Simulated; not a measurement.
# Dy4Ge4Al2, PBE: a self-consistent calculation at fixed positions

Program: an electronic-structure code (development build), plane waves with its own PAW datasets. The cell is strained, with displaced atoms. It was generated, and needn't be a real material.

## Input

Lengths are in Å, energies in eV and positions fractional. Keys for the starting density, mixing and convergence are left out.

```yaml
crystal:
  lattice:
    - [6.905265, 0.036786, -0.078885]
    - [0.036786, 6.999509, -0.043574]
    - [-0.048226, -0.026639, 4.204144]
  atoms:
    - { symbol: Dy, position: [0.150672, 0.683569, 0.467195], spin: 5.0 }
    - { symbol: Dy, position: [0.29883, 0.191831, 0.524671], spin: 5.0 }
    - { symbol: Dy, position: [0.799093, 0.267031, 0.463199], spin: 5.0 }
    - { symbol: Dy, position: [0.678544, 0.833345, 0.472597], spin: 5.0 }
    - { symbol: Ge, position: [0.635372, 0.127806, 0.923509] }
    - { symbol: Ge, position: [0.842888, 0.620919, 0.904795] }
    - { symbol: Ge, position: [0.342961, 0.896694, 0.940378] }
    - { symbol: Ge, position: [0.155426, 0.382632, 0.064082] }
    - { symbol: Al, position: [0.088911, 0.01761, 0.1093] }
    - { symbol: Al, position: [0.523486, 0.504458, 0.984483] }
kpoints:
  mp_grid: { grid: [3, 3, 4], shift: [0.0, 0.5, 0.5] }
magnetization:
  spin_polarized: true
scf:
  occupations: { method: fermi_dirac, width: 0.0123 }
hamiltonian:
  pseudopotentials: { kind: paw }
  xc: pbe
basis:
  ecutwfc: 420
```

## Result

- Free energy: -60677.8998 eV per cell, -6067.7900 eV per atom (its zero depends on the PAW datasets)
- Energy extrapolated to zero smearing: -60677.8907 eV per cell
- Valence electrons: 142
- k-points at the start of the run: 18
- Spin: collinear
- Total spin moment of the cell: about 18.4 μB

Electrons near each atom are the smooth valence density's integral over a sphere (radii in Å: Dy 1.40, Ge 1.40, Al 1.40). The spheres may overlap, only waves up to 11 Å⁻¹ are summed, and the values aren't ionic charges. The spin moments are the program's own, from other spheres that don't overlap.

| Atom | Electrons | Spin moment, μB |
|---|---|---|
| Dy 1 | 17.96 | 4.64 |
| Dy 2 | 18.15 | 4.62 |
| Dy 3 | 18.05 | 4.60 |
| Dy 4 | 17.99 | 4.59 |
| Ge 5 | 13.33 | -0.02 |
| Ge 6 | 13.17 | -0.02 |
| Ge 7 | 13.41 | -0.01 |
| Ge 8 | 13.24 | -0.02 |
| Al 9 | 2.60 | -0.01 |
| Al 10 | 2.05 | -0.02 |

Long-wave Fourier components of the smooth valence density, as the integral over the cell of the density times exp(-iG·r), in electrons:

| h k l | d, Å | Re | Im |
|---|---|---|---|
| 0 1 0 | 6.999 | 6.57 | -4.16 |
| 1 0 0 | 6.904 | 1.14 | -0.28 |
| 1 1 0 | 4.941 | -28.1 | 6.57 |
| 1 -1 0 | 4.890 | -26.3 | -1.09 |
| 0 0 1 | 4.203 | -17.5 | 3.75 |
| 1 0 -1 | 3.627 | 0.67 | 4.11 |
| 0 1 -1 | 3.623 | -1.97 | -5.02 |
| 0 1 1 | 3.584 | -6.52 | 6.36 |
| 1 0 1 | 3.554 | -7.95 | -10.6 |
| 0 2 0 | 3.499 | -34.5 | -5.34 |
| 2 0 0 | 3.452 | -48.1 | -9.95 |
| 1 1 -1 | 3.242 | -9.36 | -1.50 |
| 1 -1 -1 | 3.199 | -19.8 | -2.41 |
| 1 -1 1 | 3.176 | 7.29 | -6.65 |

A later search on this cell and these settings reached a state 1.2 meV per atom lower, so the state above isn't the ground state. An open f shell has many self-consistent states, and a run often ends in a higher one.
